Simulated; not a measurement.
# B4N4, PBE: a self-consistent calculation at fixed positions

Program: an electronic-structure code (development build), plane waves with its own PAW datasets. The cell is strained, with displaced atoms. It was generated, and needn't be a real material.

## Input

Lengths are in Å, energies in eV and positions fractional. Keys for the starting density, mixing and convergence are left out.

```yaml
crystal:
  lattice:
    - [3.679047, 2.129324, 0.011552]
    - [-1.232413, 2.139828, -0.016541]
    - [1.260756, 2.105283, 6.701673]
  atoms:
    - { symbol: B, position: [0.240503, 0.253068, 0.503035] }
    - { symbol: B, position: [0.750996, 0.752941, 0.496106] }
    - { symbol: B, position: [0.152684, 0.507478, 0.99552] }
    - { symbol: B, position: [0.655648, 0.008678, 0.000367] }
    - { symbol: "N", position: [0.009315, 0.01856, 0.000503] }
    - { symbol: "N", position: [0.509843, 0.497012, 0.997592] }
    - { symbol: "N", position: [0.086213, 0.752904, 0.495408] }
    - { symbol: "N", position: [0.584883, 0.258695, 0.491575] }
kpoints:
  mp_grid: { grid: [5, 7, 3], shift: [0.5, 0.0, 0.0] }
magnetization:
  spin_polarized: false
scf:
  occupations: { method: fermi_dirac }
  lower_state_search: "off"
hamiltonian:
  pseudopotentials: { kind: paw }
  xc: pbe
basis:
  ecutwfc: 420
```

## Result

- Free energy: -2168.9063 eV per cell, -271.1133 eV per atom (its zero depends on the PAW datasets)
- Energy extrapolated to zero smearing: -2168.9063 eV per cell
- Valence electrons: 32
- k-points at the start of the run: 53
- Spin: not polarised

Electrons near each atom are the smooth valence density's integral over a sphere (radii in Å: B 1.15, N 1.02). The spheres may overlap, only waves up to 11 Å⁻¹ are summed, and the values aren't ionic charges.

| Atom | Electrons |
|---|---|
| B 1 | 4.76 |
| B 2 | 4.69 |
| B 3 | 4.77 |
| B 4 | 4.74 |
| N 5 | 5.64 |
| N 6 | 5.60 |
| N 7 | 5.64 |
| N 8 | 5.58 |

Long-wave Fourier components of the smooth valence density, as its integral over the cell times exp(-iG·r), in electrons:

| h k l | d, Å | Re | Im |
|---|---|---|---|
| 0 0 1 | 6.704 | 0.00 | -0.29 |
| 1 0 1 | 4.058 | 0.08 | 0.10 |
| 1 0 0 | 4.046 | 0.11 | 0.02 |
| 0 0 2 | 3.352 | 21.0 | 0.81 |
| 1 0 2 | 3.088 | -0.03 | -0.25 |
| 1 0 -1 | 3.072 | -0.16 | 0.02 |
| 0 1 0 | 2.434 | -0.13 | -0.42 |
| 0 1 1 | 2.423 | 0.06 | -0.51 |
| 1 0 3 | 2.273 | 0.17 | 0.12 |
| 1 0 -2 | 2.262 | 0.18 | 0.17 |
| 0 0 3 | 2.235 | 0.05 | -0.48 |
| 0 1 -1 | 2.174 | 0.12 | -0.33 |
| 0 1 2 | 2.149 | -0.04 | -0.47 |
| 1 1 1 | 2.137 | 2.96 | -3.71 |

This state isn't known to be the ground state.
